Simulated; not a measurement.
# F6CrHg, r2SCAN: a self-consistent calculation at fixed positions

Program: an electronic-structure code (development build), plane waves with its own PAW datasets. The cell is a slab in vacuum. It was generated, and needn't be a real material.

## Input

Lengths are in Å, energies in eV and positions fractional. Keys for the starting density, mixing and convergence are left out.

```yaml
crystal:
  lattice:
    - [5.792989, 0.0, 0.0]
    - [-2.357628, -8.854392, 0.0]
    - [0.0, 0.0, 13.695798]
  atoms:
    - { symbol: F, position: [0.259672, 0.007853, 0.061797] }
    - { symbol: F, position: [0.307375, 0.666847, 0.080284] }
    - { symbol: F, position: [0.294796, 0.344878, 0.078437] }
    - { symbol: F, position: [0.828447, 0.667052, 0.027931] }
    - { symbol: F, position: [0.879267, 0.99574, 0.053839] }
    - { symbol: F, position: [0.78009, 0.300139, 0.010714] }
    - { symbol: Cr, position: [0.044861, 0.850393, 0.067781] }
    - { symbol: Hg, position: [0.653863, 0.128017, 0.148403] }
kpoints:
  mp_grid: { grid: [3, 2, 1], shift: [0.0, 0.0, 0.0] }
magnetization:
  spin_polarized: false
scf:
  occupations: { method: fermi_dirac, width: 0.1364 }
  lower_state_search: "off"
hamiltonian:
  pseudopotentials: { kind: paw }
  xc: r2scan
basis:
  ecutwfc: 500
```

## Result

- Free energy: -22056.4834 eV per cell, -2757.0604 eV per atom (its zero depends on the PAW datasets)
- Energy extrapolated to zero smearing: -22056.1322 eV per cell
- Valence electrons: 76
- k-points at the start of the run: 4
- Spin: not polarised

Electrons near each atom are the smooth valence density's integral over a sphere (radii in Å: F 0.96, Cr 1.40, Hg 1.40). The spheres may overlap, only waves up to 11 Å⁻¹ are summed, and the values aren't ionic charges.

| Atom | Electrons |
|---|---|
| F 1 | 6.77 |
| F 2 | 6.50 |
| F 3 | 6.41 |
| F 4 | 6.58 |
| F 5 | 6.68 |
| F 6 | 6.46 |
| Cr 7 | 14.16 |
| Hg 8 | 18.22 |

Long-wave Fourier components of the smooth valence density, as its integral over the cell times exp(-iG·r), in electrons:

| h k l | d, Å | Re | Im |
|---|---|---|---|
| 0 0 1 | 13.696 | 63.0 | -34.2 |
| 0 1 0 | 8.854 | 20.9 | -3.54 |
| 0 1 1 | 7.436 | 9.34 | -12.8 |
| 0 1 -1 | 7.436 | 20.4 | 14.3 |
| 0 0 2 | 6.848 | 33.6 | -49.9 |
| 1 0 0 | 5.598 | 6.14 | 8.34 |
| 0 1 2 | 5.417 | -1.14 | -8.95 |
| 0 1 -2 | 5.417 | 5.19 | 26.5 |
| 1 -1 0 | 5.401 | -8.75 | -9.45 |
| 1 0 1 | 5.182 | 13.2 | 7.53 |
| 1 0 -1 | 5.182 | 5.04 | 1.63 |
| 1 -1 1 | 5.024 | -3.74 | -1.27 |
| 1 -1 -1 | 5.024 | -2.00 | -18.7 |
| 0 0 3 | 4.565 | 6.71 | -44.3 |

This state isn't known to be the ground state.
